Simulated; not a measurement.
# TbGa2Co3, PBE: a self-consistent calculation at fixed positions

Program: an electronic-structure code (development build), plane waves with its own PAW datasets. The cell is a known structure type with other elements put in, then strained and with its atoms displaced. It was generated, and needn't be a real material.

## Input

Lengths are in Å, energies in eV and positions fractional. Keys for the starting density, mixing and convergence are left out.

```yaml
crystal:
  lattice:
    - [5.605387, -0.05317, -0.043848]
    - [-2.848741, 4.75958, 0.013586]
    - [-0.026146, -0.005741, 3.312956]
  atoms:
    - { symbol: Tb, position: [0.003049, 0.007545, 0.004716] }
    - { symbol: Ga, position: [0.337779, 0.660707, 0.000754] }
    - { symbol: Ga, position: [0.669352, 0.333895, 0.005026] }
    - { symbol: Co, position: [0.502971, 0.008351, 0.517414] }
    - { symbol: Co, position: [0.509205, 0.507, 0.499056] }
    - { symbol: Co, position: [0.994877, 0.499658, 0.493383] }
kpoints:
  mp_grid: { grid: [4, 4, 5], shift: [0.0, 0.0, 0.0] }
magnetization:
  spin_polarized: false
scf:
  occupations: { method: fermi_dirac }
  lower_state_search: "off"
hamiltonian:
  pseudopotentials: { kind: paw }
  xc: pbe
basis:
  ecutwfc: 420
```

## Result

- Free energy: -32884.1449 eV per cell, -5480.6908 eV per atom (its zero depends on the PAW datasets)
- Energy extrapolated to zero smearing: -32883.6609 eV per cell
- Valence electrons: 96
- k-points at the start of the run: 42
- Spin: not polarised

Electrons near each atom are the smooth valence density's integral over a sphere (radii in Å: Tb 1.40, Ga 1.40, Co 1.39). The spheres may overlap, only waves up to 11 Å⁻¹ are summed, and the values aren't ionic charges.

| Atom | Electrons |
|---|---|
| Tb 1 | 16.85 |
| Ga 2 | 12.69 |
| Ga 3 | 12.84 |
| Co 4 | 16.97 |
| Co 5 | 16.94 |
| Co 6 | 16.96 |

Long-wave Fourier components of the smooth valence density, as its integral over the cell times exp(-iG·r), in electrons:

| h k l | d, Å | Re | Im |
|---|---|---|---|
| 1 -1 0 | 4.863 | -10.4 | -0.32 |
| 1 0 0 | 4.782 | -11.0 | 1.60 |
| 0 1 0 | 4.732 | -11.3 | -1.08 |
| 0 0 1 | 3.313 | -8.04 | 0.10 |
| 2 -1 0 | 2.802 | 16.2 | -0.69 |
| 1 -2 0 | 2.772 | 16.1 | -1.24 |
| 1 -1 -1 | 2.753 | 14.7 | 2.63 |
| 1 0 -1 | 2.743 | 13.8 | 0.60 |
| 1 1 0 | 2.727 | 15.9 | -1.58 |
| 1 -1 1 | 2.723 | 14.3 | 0.51 |
| 0 1 -1 | 2.719 | 14.0 | -2.26 |
| 0 1 1 | 2.709 | 13.7 | 1.21 |
| 1 0 1 | 2.704 | 14.1 | -3.22 |
| 2 -2 0 | 2.432 | 34.2 | 2.35 |

This state isn't known to be the ground state.
